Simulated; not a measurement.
# Au4Hf4, r2SCAN: a self-consistent calculation at fixed positions

Program: an electronic-structure code (development build), plane waves with its own PAW datasets. The cell is a known structure type with other elements put in, at an estimated volume. It was generated, and needn't be a real material.

## Input

Lengths are in Å, energies in eV and positions fractional. Keys for the starting density, mixing and convergence are left out.

```yaml
crystal:
  lattice:
    - [6.915502, 0.0, 0.0]
    - [0.0, 4.472077, 0.0]
    - [0.0, 0.0, 5.566016]
  atoms:
    - { symbol: Au, position: [0.0447, 0.25, 0.651] }
    - { symbol: Au, position: [0.4553, 0.75, 0.151] }
    - { symbol: Au, position: [0.5447, 0.25, 0.849] }
    - { symbol: Au, position: [0.9553, 0.75, 0.349] }
    - { symbol: Hf, position: [0.1795, 0.25, 0.1413] }
    - { symbol: Hf, position: [0.3205, 0.75, 0.6413] }
    - { symbol: Hf, position: [0.6795, 0.25, 0.3587] }
    - { symbol: Hf, position: [0.8205, 0.75, 0.8587] }
kpoints:
  mp_grid: { grid: [3, 4, 3], shift: [0.5, 0.0, 0.0] }
magnetization:
  spin_polarized: false
scf:
  occupations: { method: fermi_dirac }
  lower_state_search: "off"
hamiltonian:
  pseudopotentials: { kind: paw }
  xc: r2scan
basis:
  ecutwfc: 500
```

## Result

- Free energy: -115589.8851 eV per cell, -14448.7356 eV per atom (its zero depends on the PAW datasets)
- Energy extrapolated to zero smearing: -115589.8046 eV per cell
- Valence electrons: 180
- k-points at the start of the run: 12
- Spin: not polarised

Electrons near each atom are the smooth valence density's integral over a sphere (radii in Å: Au 1.40, Hf 1.40). The spheres may overlap, only waves up to 11 Å⁻¹ are summed, and the values aren't ionic charges.

| Atom | Electrons |
|---|---|
| Au 1 | 18.03 |
| Au 2 | 18.03 |
| Au 3 | 18.03 |
| Au 4 | 18.03 |
| Hf 5 | 23.68 |
| Hf 6 | 23.68 |
| Hf 7 | 23.68 |
| Hf 8 | 23.68 |

Long-wave Fourier components of the smooth valence density, as its integral over the cell times exp(-iG·r), in electrons:

| h k l | d, Å | Re | Im |
|---|---|---|---|
| 1 0 1 | 4.336 | -10.7 | 0.00 |
| 1 0 -1 | 4.336 | -10.7 | 0.00 |
| 0 1 1 | 3.486 | -15.7 | 0.00 |
| 0 1 -1 | 3.486 | 15.7 | 0.00 |
| 2 0 0 | 3.458 | -3.25 | 0.00 |
| 1 1 1 | 3.113 | -32.5 | 0.00 |
| 1 1 -1 | 3.113 | -32.5 | 0.00 |
| 1 -1 1 | 3.113 | 32.5 | 0.00 |
| 1 -1 -1 | 3.113 | 32.5 | 0.00 |
| 2 0 1 | 2.937 | -21.0 | 0.00 |
| 2 0 -1 | 2.937 | 21.0 | 0.00 |
| 0 0 2 | 2.783 | -27.5 | 0.00 |
| 2 1 0 | 2.736 | -72.9 | 0.00 |
| 2 -1 0 | 2.736 | 72.9 | 0.00 |

This state isn't known to be the ground state.
